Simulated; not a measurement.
# V4H4Br3, r2SCAN: a self-consistent calculation at fixed positions

Program: an electronic-structure code (development build), plane waves with its own PAW datasets. The cell is a crystal's, with a point defect. It was generated, and needn't be a real material.

## Input

Lengths are in Å, energies in eV and positions fractional. Keys for the starting density, mixing and convergence are left out.

```yaml
crystal:
  lattice:
    - [3.794565, 0.012979, 0.039922]
    - [0.023242, 6.668726, -0.24261]
    - [0.089096, -0.302365, 8.512224]
  atoms:
    - { symbol: V, position: [0.223842, 0.151902, 0.091008] }
    - { symbol: V, position: [0.241385, 0.635327, 0.137432] }
    - { symbol: V, position: [0.795144, 0.397363, 0.885765] }
    - { symbol: V, position: [0.727074, 0.899252, 0.88118] }
    - { symbol: H, position: [0.236834, 0.381221, 0.993588] }
    - { symbol: H, position: [0.214721, 0.890554, 0.967386] }
    - { symbol: H, position: [0.728061, 0.116398, 0.054263] }
    - { symbol: H, position: [0.748337, 0.64112, 0.05419] }
    - { symbol: Br, position: [0.277776, 0.378275, 0.32796] }
    - { symbol: Br, position: [0.728273, 0.125201, 0.675901] }
    - { symbol: Br, position: [0.765304, 0.598947, 0.673143] }
kpoints:
  mp_grid: { grid: [5, 3, 2], shift: [0.0, 0.5, 0.5] }
magnetization:
  spin_polarized: false
scf:
  occupations: { method: fermi_dirac }
  lower_state_search: "off"
hamiltonian:
  pseudopotentials: { kind: paw }
  xc: r2scan
basis:
  ecutwfc: 500
```

## Result

- Free energy: -20109.5489 eV per cell, -1828.1408 eV per atom (its zero depends on the PAW datasets)
- Energy extrapolated to zero smearing: -20109.3598 eV per cell
- Valence electrons: 77
- k-points at the start of the run: 15
- Spin: not polarised

Electrons near each atom are the smooth valence density's integral over a sphere (radii in Å: V 1.40, H 0.66, Br 1.40). The spheres may overlap, only waves up to 11 Å⁻¹ are summed, and the values aren't ionic charges.

| Atom | Electrons |
|---|---|
| V 1 | 12.00 |
| V 2 | 11.77 |
| V 3 | 11.98 |
| V 4 | 11.92 |
| H 5 | 0.69 |
| H 6 | 0.65 |
| H 7 | 0.67 |
| H 8 | 0.64 |
| Br 9 | 6.18 |
| Br 10 | 6.21 |
| Br 11 | 6.21 |

Long-wave Fourier components of the smooth valence density, as its integral over the cell times exp(-iG·r), in electrons:

| h k l | d, Å | Re | Im |
|---|---|---|---|
| 0 0 1 | 8.494 | 31.1 | 5.69 |
| 0 1 0 | 6.656 | -5.57 | -5.68 |
| 0 1 -1 | 5.432 | 4.19 | -5.73 |
| 0 1 1 | 5.065 | 1.34 | 4.81 |
| 0 0 2 | 4.247 | 0.23 | -3.40 |
| 1 0 0 | 3.794 | 2.67 | 3.73 |
| 0 1 -2 | 3.703 | 2.68 | -2.27 |
| 1 0 1 | 3.492 | -29.3 | -1.79 |
| 0 1 2 | 3.469 | 6.19 | -3.06 |
| 1 0 -1 | 3.437 | 35.0 | -2.06 |
| 0 2 0 | 3.328 | 2.63 | -3.48 |
| 1 1 0 | 3.308 | -5.28 | 1.12 |
| 1 -1 0 | 3.285 | -0.07 | 5.20 |
| 0 2 -1 | 3.177 | 14.2 | -5.19 |

This state isn't known to be the ground state.
